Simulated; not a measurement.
# Li4Fe2Si2O8, r2SCAN: a self-consistent calculation at fixed positions

Program: an electronic-structure code (development build), plane waves with its own PAW datasets. The cell is strained, with displaced atoms. It was generated, and needn't be a real material.

## Input

Lengths are in Å, energies in eV and positions fractional. Keys for the starting density, mixing and convergence are left out.

```yaml
crystal:
  lattice:
    - [6.09016, -0.04886, -0.009202]
    - [-0.041651, 5.298489, -0.004119]
    - [-0.007288, -0.003827, 4.768984]
  atoms:
    - { symbol: Li, position: [0.245844, 0.369669, 0.036708] }
    - { symbol: Li, position: [0.253441, 0.677705, 0.531691] }
    - { symbol: Li, position: [0.74712, 0.355942, 0.000347] }
    - { symbol: Li, position: [0.753218, 0.65803, 0.514482] }
    - { symbol: Fe, position: [0.493682, 0.833432, 0.958676] }
    - { symbol: Fe, position: [0.977497, 0.177386, 0.520002] }
    - { symbol: Si, position: [0.995471, 0.828732, 0.999232] }
    - { symbol: Si, position: [0.47943, 0.203177, 0.533599] }
    - { symbol: O, position: [0.234829, 0.695758, 0.887635] }
    - { symbol: O, position: [0.291713, 0.326186, 0.381394] }
    - { symbol: O, position: [0.77578, 0.684383, 0.886418] }
    - { symbol: O, position: [0.715105, 0.323007, 0.429311] }
    - { symbol: O, position: [0.974765, 0.118746, 0.920294] }
    - { symbol: O, position: [0.473811, 0.872405, 0.449403] }
    - { symbol: O, position: [0.476971, 0.17457, 0.829674] }
    - { symbol: O, position: [0.997592, 0.819717, 0.361053] }
kpoints:
  mp_grid: { grid: [3, 4, 4], shift: [0.5, 0.5, 0.0] }
magnetization:
  spin_polarized: false
scf:
  occupations: { method: gaussian, width: 0.0117 }
  lower_state_search: "off"
hamiltonian:
  pseudopotentials: { kind: paw }
  xc: r2scan
basis:
  ecutwfc: 500
```

## Result

- Free energy: -15627.1832 eV per cell, -976.6990 eV per atom (its zero depends on the PAW datasets)
- Energy extrapolated to zero smearing: -15627.1832 eV per cell
- Valence electrons: 100
- k-points at the start of the run: 24
- Spin: not polarised

Electrons near each atom are the smooth valence density's integral over a sphere (radii in Å: Li 1.40, Fe 1.40, Si 1.40, O 0.95). The spheres may overlap, only waves up to 11 Å⁻¹ are summed, and the values aren't ionic charges.

| Atom | Electrons |
|---|---|
| Li 1 | 4.30 |
| Li 2 | 4.98 |
| Li 3 | 3.78 |
| Li 4 | 4.43 |
| Fe 5 | 16.26 |
| Fe 6 | 15.95 |
| Si 7 | 6.80 |
| Si 8 | 8.45 |
| O 9 | 5.95 |
| O 10 | 5.99 |
| O 11 | 5.95 |
| O 12 | 5.94 |
| O 13 | 5.92 |
| O 14 | 5.76 |
| O 15 | 6.08 |
| O 16 | 5.82 |

Long-wave Fourier components of the smooth valence density, as its integral over the cell times exp(-iG·r), in electrons:

| h k l | d, Å | Re | Im |
|---|---|---|---|
| 1 0 0 | 6.090 | -1.36 | 0.40 |
| 0 1 0 | 5.298 | 13.4 | 0.69 |
| 0 0 1 | 4.769 | -2.43 | 8.36 |
| 1 -1 0 | 4.029 | -2.62 | 13.8 |
| 1 1 0 | 3.966 | 2.87 | -14.0 |
| 1 0 -1 | 3.760 | -13.5 | 2.27 |
| 1 0 1 | 3.749 | -16.6 | -5.91 |
| 0 1 -1 | 3.547 | 3.50 | 16.4 |
| 0 1 1 | 3.542 | -1.94 | 23.6 |
| 1 -1 -1 | 3.079 | -2.19 | 4.81 |
| 1 -1 1 | 3.076 | -8.82 | -3.02 |
| 1 1 -1 | 3.054 | -14.1 | 0.71 |
| 2 0 0 | 3.045 | 17.0 | 9.85 |
| 1 1 1 | 3.045 | -4.26 | -1.45 |

This state isn't known to be the ground state.
